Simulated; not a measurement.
# Ga2RuMn3Lu3, PBE: a self-consistent calculation at fixed positions

Program: an electronic-structure code (development build), plane waves with its own PAW datasets. The cell is a known structure type with other elements put in, at an estimated volume. It was generated, and needn't be a real material.

## Input

Lengths are in Å, energies in eV and positions fractional. Keys for the starting density, mixing and convergence are left out.

```yaml
crystal:
  lattice:
    - [6.763532, 0.0, 0.0]
    - [-3.381766, 5.857395, 0.0]
    - [0.0, 0.0, 4.129171]
  atoms:
    - { symbol: Ga, position: [0.3333, 0.6667, 0.0] }
    - { symbol: Ga, position: [0.6667, 0.3333, 0.0] }
    - { symbol: Ru, position: [0.0, 0.0, 0.5] }
    - { symbol: Mn, position: [0.257, 0.0, 0.0] }
    - { symbol: Mn, position: [0.743, 0.743, 0.0] }
    - { symbol: Mn, position: [0.0, 0.257, 0.0] }
    - { symbol: Lu, position: [0.563, 0.0, 0.5] }
    - { symbol: Lu, position: [0.437, 0.437, 0.5] }
    - { symbol: Lu, position: [0.0, 0.563, 0.5] }
kpoints:
  mp_grid: { grid: [3, 3, 4], shift: [0.0, 0.0, 0.5] }
magnetization:
  spin_polarized: false
scf:
  occupations: { method: gaussian, width: 0.2819 }
  lower_state_search: "off"
hamiltonian:
  pseudopotentials: { kind: paw }
  xc: pbe
basis:
  ecutwfc: 420
```

## Result

- Free energy: -69338.0736 eV per cell, -7704.2304 eV per atom (its zero depends on the PAW datasets)
- Energy extrapolated to zero smearing: -69337.7276 eV per cell
- Valence electrons: 162
- k-points at the start of the run: 8
- Spin: not polarised

Electrons near each atom are the smooth valence density's integral over a sphere (radii in Å: Ga 1.40, Ru 1.40, Mn 1.40, Lu 1.40). The spheres may overlap, only waves up to 11 Å⁻¹ are summed, and the values aren't ionic charges.

| Atom | Electrons |
|---|---|
| Ga 1 | 12.41 |
| Ga 2 | 12.41 |
| Ru 3 | 15.01 |
| Mn 4 | 14.44 |
| Mn 5 | 14.44 |
| Mn 6 | 14.44 |
| Lu 7 | 22.96 |
| Lu 8 | 22.96 |
| Lu 9 | 22.96 |

Long-wave Fourier components of the smooth valence density, as its integral over the cell times exp(-iG·r), in electrons:

| h k l | d, Å | Re | Im |
|---|---|---|---|
| 0 1 0 | 5.857 | -4.26 | 0.00 |
| 1 0 0 | 5.857 | -4.26 | 0.00 |
| 1 -1 0 | 5.857 | -4.27 | 0.00 |
| 0 0 1 | 4.129 | -14.4 | 0.00 |
| 1 1 0 | 3.382 | -3.05 | 3.88 |
| 1 -2 0 | 3.382 | -3.05 | 3.88 |
| 2 -1 0 | 3.382 | -3.05 | -3.88 |
| 0 1 1 | 3.375 | 5.24 | 0.00 |
| 0 1 -1 | 3.375 | 5.24 | 0.00 |
| 1 0 1 | 3.375 | 5.24 | 0.00 |
| 1 0 -1 | 3.375 | 5.24 | 0.00 |
| 1 -1 1 | 3.375 | 5.22 | 0.00 |
| 1 -1 -1 | 3.375 | 5.22 | 0.00 |
| 0 2 0 | 2.929 | 31.0 | 0.00 |

This state isn't known to be the ground state.
